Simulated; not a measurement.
# Se2Ge2Y2, r2SCAN: a self-consistent calculation at fixed positions

Program: an electronic-structure code (development build), plane waves with its own PAW datasets. The cell is a known structure type with other elements put in, then strained and with its atoms displaced. It was generated, and needn't be a real material.

## Input

Lengths are in Å, energies in eV and positions fractional. Keys for the starting density, mixing and convergence are left out.

```yaml
crystal:
  lattice:
    - [3.737493, 0.00387, 0.001661]
    - [0.00387, 3.752696, -0.006409]
    - [0.003691, -0.014241, 8.348074]
  atoms:
    - { symbol: Se, position: [0.058282, 0.468783, 0.593141] }
    - { symbol: Se, position: [0.556055, 0.956376, 0.410528] }
    - { symbol: Ge, position: [0.036459, 0.006878, 0.012215] }
    - { symbol: Ge, position: [0.558897, 0.533254, 0.01281] }
    - { symbol: "Y", position: [0.978316, 0.530822, 0.3069] }
    - { symbol: "Y", position: [0.492161, 0.037239, 0.74834] }
kpoints:
  mp_grid: { grid: [5, 5, 2], shift: [0.0, 0.5, 0.5] }
magnetization:
  spin_polarized: false
scf:
  occupations: { method: fermi_dirac }
  lower_state_search: "off"
hamiltonian:
  pseudopotentials: { kind: paw }
  xc: r2scan
basis:
  ecutwfc: 500
```

## Result

- Free energy: -27286.5222 eV per cell, -4547.7537 eV per atom (its zero depends on the PAW datasets)
- Energy extrapolated to zero smearing: -27286.4950 eV per cell
- Valence electrons: 82
- k-points at the start of the run: 25
- Spin: not polarised

Electrons near each atom are the smooth valence density's integral over a sphere (radii in Å: Se 1.40, Ge 1.40, Y 1.40). The spheres may overlap, only waves up to 11 Å⁻¹ are summed, and the values aren't ionic charges.

| Atom | Electrons |
|---|---|
| Se 1 | 15.43 |
| Se 2 | 15.48 |
| Ge 3 | 13.14 |
| Ge 4 | 13.13 |
| Y 5 | 9.28 |
| Y 6 | 9.00 |

Long-wave Fourier components of the smooth valence density, as its integral over the cell times exp(-iG·r), in electrons:

| h k l | d, Å | Re | Im |
|---|---|---|---|
| 0 0 1 | 8.348 | -2.63 | -1.17 |
| 0 0 2 | 4.174 | 20.3 | 0.80 |
| 0 1 0 | 3.753 | -0.09 | 2.48 |
| 1 0 0 | 3.737 | 0.37 | 1.89 |
| 0 1 -1 | 3.427 | -3.37 | 1.57 |
| 0 1 1 | 3.418 | 7.96 | -0.56 |
| 1 0 1 | 3.412 | 4.33 | 1.62 |
| 1 0 -1 | 3.410 | -7.20 | 0.74 |
| 0 1 -2 | 2.795 | 4.32 | -13.0 |
| 0 1 2 | 2.786 | -5.41 | 17.6 |
| 1 0 2 | 2.786 | -5.78 | -13.5 |
| 1 0 -2 | 2.783 | 8.06 | 15.6 |
| 0 0 3 | 2.783 | 25.3 | -6.81 |
| 1 1 0 | 2.651 | -12.8 | -3.78 |

This state isn't known to be the ground state.
